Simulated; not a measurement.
# Ta4Ag2Lu2, PBE: a self-consistent calculation at fixed positions

Program: an electronic-structure code (development build), plane waves with its own PAW datasets. The cell is a known structure type with other elements put in, at an estimated volume. It was generated, and needn't be a real material.

## Input

Lengths are in Å, energies in eV and positions fractional. Keys for the starting density, mixing and convergence are left out.

```yaml
crystal:
  lattice:
    - [3.917113, 0.0, 0.0]
    - [0.0, 3.917113, 0.0]
    - [0.0, 0.0, 9.623814]
  atoms:
    - { symbol: Ta, position: [0.75, 0.25, 0.0] }
    - { symbol: Ta, position: [0.25, 0.75, 0.0] }
    - { symbol: Ag, position: [0.75, 0.25, 0.5] }
    - { symbol: Ag, position: [0.25, 0.75, 0.5] }
    - { symbol: Ta, position: [0.25, 0.25, 0.67363] }
    - { symbol: Ta, position: [0.75, 0.75, 0.32637] }
    - { symbol: Lu, position: [0.25, 0.25, 0.23788] }
    - { symbol: Lu, position: [0.75, 0.75, 0.76212] }
kpoints:
  mp_grid: { grid: [5, 5, 2], shift: [0.5, 0.5, 0.5] }
magnetization:
  spin_polarized: false
scf:
  occupations: { method: fermi_dirac }
  lower_state_search: "off"
hamiltonian:
  pseudopotentials: { kind: paw }
  xc: pbe
basis:
  ecutwfc: 420
```

## Result

- Free energy: -84368.4784 eV per cell, -10546.0598 eV per atom (its zero depends on the PAW datasets)
- Energy extrapolated to zero smearing: -84368.3531 eV per cell
- Valence electrons: 140
- k-points at the start of the run: 6
- Spin: not polarised

Electrons near each atom are the smooth valence density's integral over a sphere (radii in Å: Ta 1.40, Ag 1.40, Lu 1.40). The spheres may overlap, only waves up to 11 Å⁻¹ are summed, and the values aren't ionic charges.

| Atom | Electrons |
|---|---|
| Ta 1 | 11.28 |
| Ta 2 | 11.28 |
| Ag 3 | 18.70 |
| Ag 4 | 18.70 |
| Ta 5 | 11.38 |
| Ta 6 | 11.38 |
| Lu 7 | 23.27 |
| Lu 8 | 23.27 |

Long-wave Fourier components of the smooth valence density, as its integral over the cell times exp(-iG·r), in electrons:

| h k l | d, Å | Re | Im |
|---|---|---|---|
| 0 0 1 | 9.624 | -19.6 | 0.00 |
| 0 0 2 | 4.812 | -1.59 | 0.00 |
| 0 1 1 | 3.628 | -23.8 | 0.00 |
| 0 1 -1 | 3.628 | 23.8 | 0.00 |
| 1 0 1 | 3.628 | -23.8 | 0.00 |
| 1 0 -1 | 3.628 | 23.8 | 0.00 |
| 0 0 3 | 3.208 | -6.22 | 0.00 |
| 0 1 2 | 3.038 | -16.2 | 0.00 |
| 0 1 -2 | 3.038 | 16.2 | 0.00 |
| 1 0 2 | 3.038 | -16.2 | 0.00 |
| 1 0 -2 | 3.038 | 16.2 | 0.00 |
| 1 1 0 | 2.770 | -9.11 | 0.00 |
| 1 -1 0 | 2.770 | 9.11 | 0.00 |
| 1 1 1 | 2.662 | -9.04 | 0.00 |

This state isn't known to be the ground state.
